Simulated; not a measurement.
# GdCo2B2, PBE: a self-consistent calculation at fixed positions

Program: an electronic-structure code (development build), plane waves with its own PAW datasets. The cell is strained, with displaced atoms. It was generated, and needn't be a real material.

## Input

Lengths are in Å, energies in eV and positions fractional. Keys for the starting density, mixing and convergence are left out.

```yaml
crystal:
  lattice:
    - [-0.063168, 3.654949, 0.01972]
    - [3.671366, -0.063168, 0.052358]
    - [1.73538, 1.770009, -4.620659]
  atoms:
    - { symbol: Gd, position: [0.030469, 0.97399, 0.956764] }
    - { symbol: Co, position: [0.719088, 0.218817, 0.514513] }
    - { symbol: Co, position: [0.274463, 0.757999, 0.511318] }
    - { symbol: B, position: [0.378545, 0.396316, 0.20164] }
    - { symbol: B, position: [0.606382, 0.590559, 0.762288] }
kpoints:
  mp_grid: { grid: [5, 5, 4], shift: [0.0, 0.0, 0.5] }
magnetization:
  spin_polarized: true
scf:
  occupations: { method: gaussian, width: 0.0536 }
hamiltonian:
  pseudopotentials: { kind: paw }
  xc: pbe
basis:
  ecutwfc: 420
```

## Result

- Free energy: -19897.3383 eV per cell, -3979.4677 eV per atom (its zero depends on the PAW datasets)
- Energy extrapolated to zero smearing: -19897.3360 eV per cell
- Valence electrons: 58
- k-points at the start of the run: 50
- Spin: collinear
- Total spin moment of the cell: about 7.1 μB

Electrons near each atom are the smooth valence density's integral over a sphere (radii in Å: Gd 1.40, Co 1.39, B 1.15). The spheres may overlap, only waves up to 11 Å⁻¹ are summed, and the values aren't ionic charges. The spin moments are the program's own, from other spheres that don't overlap.

| Atom | Electrons | Spin moment, μB |
|---|---|---|
| Gd 1 | 15.96 | 6.87 |
| Co 2 | 16.99 | 0.04 |
| Co 3 | 17.02 | 0.03 |
| B 4 | 2.63 | 0.00 |
| B 5 | 2.87 | -0.01 |

Long-wave Fourier components of the smooth valence density, as its integral over the cell times exp(-iG·r), in electrons:

| h k l | d, Å | Re | Im |
|---|---|---|---|
| 0 0 1 | 4.655 | -15.4 | 6.29 |
| 0 1 0 | 3.448 | 12.1 | 2.05 |
| 1 0 0 | 3.414 | 4.23 | -2.42 |
| 1 0 1 | 3.387 | 13.3 | 0.22 |
| 0 1 1 | 3.380 | 5.11 | 4.52 |
| 1 -1 0 | 2.635 | -12.6 | -1.95 |
| 1 1 1 | 2.545 | -11.4 | 2.31 |
| 0 1 -1 | 2.404 | 6.08 | -1.37 |
| 1 0 -1 | 2.379 | 12.2 | -3.27 |
| 1 0 2 | 2.352 | 5.01 | 3.45 |
| 0 1 2 | 2.336 | 9.17 | 5.21 |
| 0 0 2 | 2.328 | 26.5 | 0.27 |
| 1 -1 1 | 2.305 | 29.5 | -3.43 |
| 1 -1 -1 | 2.281 | 27.6 | -3.97 |

This state isn't known to be the ground state.
